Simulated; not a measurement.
# SnNi2Mn, a composed functional: a self-consistent calculation at fixed positions

Program: an electronic-structure code (development build), plane waves with its own PAW datasets. The cell is a crystal's, with a point defect. It was generated, and needn't be a real material.

## Input

Lengths are in Å, energies in eV and positions fractional. Keys for the starting density, mixing and convergence are left out.

```yaml
crystal:
  lattice:
    - [-0.087394, 3.103916, 3.088848]
    - [2.960491, -0.062183, 3.063638]
    - [2.932744, 3.050959, -0.034437]
  atoms:
    - { symbol: Sn, position: [0.264114, 0.286034, 0.23335] }
    - { symbol: Ni, position: [0.763117, 0.695414, 0.760753], spin: 2.0 }
    - { symbol: Mn, position: [0.08001, 0.948068, 0.993795], spin: 4.5 }
    - { symbol: Ni, position: [0.445374, 0.482014, 0.6], spin: 2.0 }
kpoints:
  mp_grid: { grid: [3, 3, 3], shift: [0, 0, 0] }
magnetization:
  spin_polarized: true
scf:
  occupations: { method: fermi_dirac }
hamiltonian:
  pseudopotentials: { kind: paw }
  xc:
    exchange: pbe
    correlation: pbe
    exx: { coeff: 0.123, omega: 0.32 }
basis:
  ecutwfc: 420
```

## Result

The hybrid ran on the mesh above. Its free energy and density were then corrected to a 5×5×5 mesh, by adding the change that a PBE run showed between the two meshes.

- Free energy: -21600.9439 eV per cell, -5400.2360 eV per atom (its zero depends on the PAW datasets)
- Valence electrons: 65
- k-points at the start of the run: 14
- Spin: collinear
- Total spin moment of the cell: about 4.1 μB

Electrons near each atom are the smooth valence density's integral over a sphere (radii in Å: Sn 1.40, Ni 1.38, Mn 1.40). The spheres may overlap, only waves up to 11 Å⁻¹ are summed, and the values aren't ionic charges. The spin moments are the program's own, from other spheres that don't overlap.

| Atom | Electrons | Spin moment, μB |
|---|---|---|
| Sn 1 | 12.68 | -0.03 |
| Ni 2 | 17.68 | 0.32 |
| Mn 3 | 14.54 | 3.52 |
| Ni 4 | 17.93 | 0.24 |

Long-wave Fourier components of the smooth valence density, as its integral over the cell times exp(-iG·r), in electrons:

| h k l | d, Å | Re | Im |
|---|---|---|---|
| 1 0 0 | 3.601 | -3.50 | -5.17 |
| 0 1 0 | 3.561 | -10.9 | 6.79 |
| 0 0 1 | 3.518 | 1.44 | 14.5 |
| 1 1 1 | 3.465 | 1.51 | -4.40 |
| 1 0 1 | 3.107 | 0.66 | -6.77 |
| 1 1 0 | 3.093 | 1.49 | 3.29 |
| 0 1 1 | 2.988 | 0.32 | -5.78 |
| 0 1 -1 | 2.196 | 32.0 | 12.6 |
| 1 -1 0 | 2.196 | 32.6 | -7.30 |
| 2 1 1 | 2.188 | 34.4 | -3.44 |
| 1 0 -1 | 2.171 | 30.1 | 3.78 |
| 1 2 1 | 2.128 | 33.4 | 4.11 |
| 1 1 2 | 2.114 | 31.9 | -7.87 |
| 2 0 1 | 1.888 | -7.93 | -11.3 |

This state isn't known to be the ground state.
